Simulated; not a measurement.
# Ce4Co2Si6, r2SCAN: a self-consistent calculation at fixed positions

Program: an electronic-structure code (development build), plane waves with its own PAW datasets. The cell is strained, with displaced atoms. It was generated, and needn't be a real material.

## Input

Lengths are in Å, energies in eV and positions fractional. Keys for the starting density, mixing and convergence are left out.

```yaml
crystal:
  lattice:
    - [8.103027, -0.033146, 0.043675]
    - [-4.080218, 6.868642, -0.034067]
    - [0.022619, -0.007314, 4.223997]
  atoms:
    - { symbol: Ce, position: [0.000229, 0.982033, 0.009895] }
    - { symbol: Ce, position: [0.492825, 0.997664, 0.994146] }
    - { symbol: Ce, position: [0.515412, 0.516479, 0.973681] }
    - { symbol: Ce, position: [0.995189, 0.496902, 0.004036] }
    - { symbol: Co, position: [0.330704, 0.663915, 0.491248] }
    - { symbol: Co, position: [0.675996, 0.333445, 0.495974] }
    - { symbol: Si, position: [0.173872, 0.334103, 0.468804] }
    - { symbol: Si, position: [0.846505, 0.184068, 0.490694] }
    - { symbol: Si, position: [0.656938, 0.837518, 0.521929] }
    - { symbol: Si, position: [0.830284, 0.660652, 0.496221] }
    - { symbol: Si, position: [0.1609, 0.828182, 0.48393] }
    - { symbol: Si, position: [0.340464, 0.171811, 0.528831] }
kpoints:
  mp_grid: { grid: [3, 3, 4], shift: [0.5, 0.5, 0.5] }
magnetization:
  spin_polarized: false
scf:
  occupations: { method: fermi_dirac }
  lower_state_search: standard
hamiltonian:
  pseudopotentials: { kind: paw }
  xc: r2scan
basis:
  ecutwfc: 500
```

## Result

- Free energy: -40464.5563 eV per cell, -3372.0464 eV per atom (its zero depends on the PAW datasets)
- Energy extrapolated to zero smearing: -40464.2793 eV per cell
- Valence electrons: 106
- k-points at the start of the run: 18
- Spin: not polarised

Electrons near each atom are the smooth valence density's integral over a sphere (radii in Å: Ce 1.40, Co 1.39, Si 1.40). The spheres may overlap, only waves up to 11 Å⁻¹ are summed, and the values aren't ionic charges.

| Atom | Electrons |
|---|---|
| Ce 1 | 9.33 |
| Ce 2 | 9.31 |
| Ce 3 | 9.32 |
| Ce 4 | 9.33 |
| Co 5 | 16.94 |
| Co 6 | 16.99 |
| Si 7 | 3.69 |
| Si 8 | 3.70 |
| Si 9 | 3.63 |
| Si 10 | 3.73 |
| Si 11 | 3.70 |
| Si 12 | 3.63 |

Long-wave Fourier components of the smooth valence density, as its integral over the cell times exp(-iG·r), in electrons:

| h k l | d, Å | Re | Im |
|---|---|---|---|
| 1 -1 0 | 7.000 | -14.0 | -1.02 |
| 1 0 0 | 6.949 | -11.9 | 0.96 |
| 0 1 0 | 6.852 | -13.6 | 1.69 |
| 0 0 1 | 4.224 | -13.5 | -0.48 |
| 2 -1 0 | 4.051 | 24.6 | -1.74 |
| 1 -2 0 | 3.993 | 24.5 | -3.30 |
| 1 1 0 | 3.965 | 24.3 | -1.89 |
| 1 -1 1 | 3.634 | 13.5 | 0.05 |
| 1 0 1 | 3.621 | 10.7 | -1.65 |
| 0 1 -1 | 3.601 | 12.6 | 1.58 |
| 1 -1 -1 | 3.599 | 12.3 | -2.59 |
| 1 0 -1 | 3.598 | 12.1 | 2.07 |
| 0 1 1 | 3.590 | 12.9 | 1.40 |
| 2 -2 0 | 3.500 | 5.48 | -0.14 |

This state isn't known to be the ground state.
